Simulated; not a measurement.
# Ag6Tb2, PBE: a self-consistent calculation at fixed positions

Program: an electronic-structure code (development build), plane waves with its own PAW datasets. The cell is a known structure type with other elements put in, then strained and with its atoms displaced. It was generated, and needn't be a real material.

## Input

Lengths are in Å, energies in eV and positions fractional. Keys for the starting density, mixing and convergence are left out.

```yaml
crystal:
  lattice:
    - [3.436776, 4.857996, -0.159139]
    - [3.490625, -4.894554, 0.130382]
    - [0.019216, 0.13134, -4.556121]
  atoms:
    - { symbol: Ag, position: [0.269402, 0.089587, 0.764319] }
    - { symbol: Ag, position: [0.697479, 0.892722, 0.267115] }
    - { symbol: Ag, position: [0.10576, 0.32365, 0.282794] }
    - { symbol: Ag, position: [0.879102, 0.7366, 0.740823] }
    - { symbol: Tb, position: [0.363718, 0.624442, 0.735494] }
    - { symbol: Tb, position: [0.603679, 0.369143, 0.241788] }
    - { symbol: Ag, position: [0.840295, 0.181738, 0.775795] }
    - { symbol: Ag, position: [0.210358, 0.840916, 0.264032] }
kpoints:
  mp_grid: { grid: [3, 3, 4], shift: [0.5, 0.0, 0.5] }
magnetization:
  spin_polarized: false
scf:
  occupations: { method: fermi_dirac }
  lower_state_search: "off"
hamiltonian:
  pseudopotentials: { kind: paw }
  xc: pbe
basis:
  ecutwfc: 420
```

## Result

- Free energy: -65420.8929 eV per cell, -8177.6116 eV per atom (its zero depends on the PAW datasets)
- Energy extrapolated to zero smearing: -65420.0375 eV per cell
- Valence electrons: 152
- k-points at the start of the run: 18
- Spin: not polarised

Electrons near each atom are the smooth valence density's integral over a sphere (radii in Å: Ag 1.40, Tb 1.40). The spheres may overlap, only waves up to 11 Å⁻¹ are summed, and the values aren't ionic charges.

| Atom | Electrons |
|---|---|
| Ag 1 | 18.27 |
| Ag 2 | 18.20 |
| Ag 3 | 18.23 |
| Ag 4 | 18.23 |
| Tb 5 | 17.00 |
| Tb 6 | 16.94 |
| Ag 7 | 18.19 |
| Ag 8 | 18.20 |

Long-wave Fourier components of the smooth valence density, as its integral over the cell times exp(-iG·r), in electrons:

| h k l | d, Å | Re | Im |
|---|---|---|---|
| 0 1 0 | 5.675 | 12.0 | 1.65 |
| 1 0 0 | 5.615 | 7.66 | -4.08 |
| 1 -1 0 | 4.870 | 6.28 | 5.60 |
| 0 0 1 | 4.550 | -3.84 | 0.15 |
| 1 0 1 | 3.608 | 0.02 | 11.1 |
| 0 1 -1 | 3.597 | 6.35 | -8.08 |
| 0 1 1 | 3.504 | -2.41 | -0.57 |
| 1 0 -1 | 3.466 | -2.62 | -5.00 |
| 1 1 0 | 3.463 | 8.93 | -3.20 |
| 1 -1 1 | 3.426 | 1.16 | 3.28 |
| 1 -1 -1 | 3.232 | -3.66 | -10.3 |
| 1 -2 0 | 2.952 | -9.53 | -8.91 |
| 2 -1 0 | 2.927 | -10.5 | 11.3 |
| 0 2 0 | 2.837 | -25.0 | 10.3 |

This state isn't known to be the ground state.
